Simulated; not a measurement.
# Os6Lu3Si6, a composed functional: a self-consistent calculation at fixed positions

Program: an electronic-structure code (development build), plane waves with its own PAW datasets. The cell is a slab in vacuum. It was generated, and needn't be a real material.

## Input

Lengths are in Å, energies in eV and positions fractional. Keys for the starting density, mixing and convergence are left out.

```yaml
crystal:
  lattice:
    - [4.114159, 0.0, 0.0]
    - [-0.292226, 4.200064, 0.0]
    - [0.0, 0.0, 30.64823647]
  atoms:
    - { symbol: Os, position: [0.927481, 0.432738, 0.322891] }
    - { symbol: Os, position: [0.388235, 0.00373, 0.48605872] }
    - { symbol: Os, position: [0.870124, 0.550373, 0.64249602] }
    - { symbol: Os, position: [0.387591, 0.943505, 0.31923209] }
    - { symbol: Os, position: [0.893219, 0.498794, 0.47972896] }
    - { symbol: Os, position: [0.313651, 0.071022, 0.64016838] }
    - { symbol: Lu, position: [0.403477, 0.474327, 0.40264692] }
    - { symbol: Lu, position: [0.862604, 0.015848, 0.56376671] }
    - { symbol: Lu, position: [0.3283, 0.548684, 0.72265941] }
    - { symbol: Si, position: [0.433196, 0.409577, 0.27734059] }
    - { symbol: Si, position: [0.89604, 0.966584, 0.44118718] }
    - { symbol: Si, position: [0.337964, 0.546601, 0.60533692] }
    - { symbol: Si, position: [0.901866, 0.969336, 0.35680319] }
    - { symbol: Si, position: [0.387612, 0.49675, 0.52185103] }
    - { symbol: Si, position: [0.845313, 0.062464, 0.68141881] }
kpoints:
  mp_grid: { grid: [5, 4, 1], shift: [0.0, 0.0, 0.0] }
magnetization:
  spin_polarized: false
scf:
  occupations: { method: fermi_dirac }
  lower_state_search: "off"
hamiltonian:
  pseudopotentials: { kind: paw }
  xc: { exchange: r2scan, correlation: pbe }
efield:
  axis: 3
  dipole_correction: true
basis:
  ecutwfc: 500
```

## Result

- Free energy: -116435.9359 eV per cell, -7762.3957 eV per atom (its zero depends on the PAW datasets)
- Energy extrapolated to zero smearing: -116435.7765 eV per cell
- Valence electrons: 195
- k-points at the start of the run: 11
- Spin: not polarised

Electrons near each atom are the smooth valence density's integral over a sphere (radii in Å: Os 1.40, Lu 1.40, Si 1.40). The spheres may overlap, only waves up to 11 Å⁻¹ are summed, and the values aren't ionic charges.

| Atom | Electrons |
|---|---|
| Os 1 | 15.08 |
| Os 2 | 15.09 |
| Os 3 | 15.23 |
| Os 4 | 15.03 |
| Os 5 | 15.12 |
| Os 6 | 15.23 |
| Lu 7 | 22.72 |
| Lu 8 | 22.78 |
| Lu 9 | 22.62 |
| Si 10 | 3.53 |
| Si 11 | 3.97 |
| Si 12 | 4.31 |
| Si 13 | 4.29 |
| Si 14 | 4.07 |
| Si 15 | 3.92 |

Long-wave Fourier components of the smooth valence density, as its integral over the cell times exp(-iG·r), in electrons:

| h k l | d, Å | Re | Im |
|---|---|---|---|
| 0 0 1 | 30.648 | -129 | 10.6 |
| 0 0 2 | 15.324 | 7.39 | -2.53 |
| 0 0 3 | 10.216 | 42.2 | -8.12 |
| 0 0 4 | 7.662 | -7.96 | 1.48 |
| 0 0 5 | 6.130 | -26.1 | 6.90 |
| 0 0 6 | 5.108 | 15.0 | 5.85 |
| 0 0 7 | 4.378 | 6.14 | -22.9 |
| 0 1 0 | 4.200 | -18.7 | -2.34 |
| 0 1 1 | 4.161 | -5.38 | 4.25 |
| 0 1 -1 | 4.161 | 8.10 | 4.98 |
| 1 0 0 | 4.104 | -7.25 | -18.2 |
| 1 0 1 | 4.068 | 4.15 | 7.69 |
| 1 0 -1 | 4.068 | -5.11 | -4.95 |
| 0 1 2 | 4.051 | 26.2 | -29.0 |

This state isn't known to be the ground state.
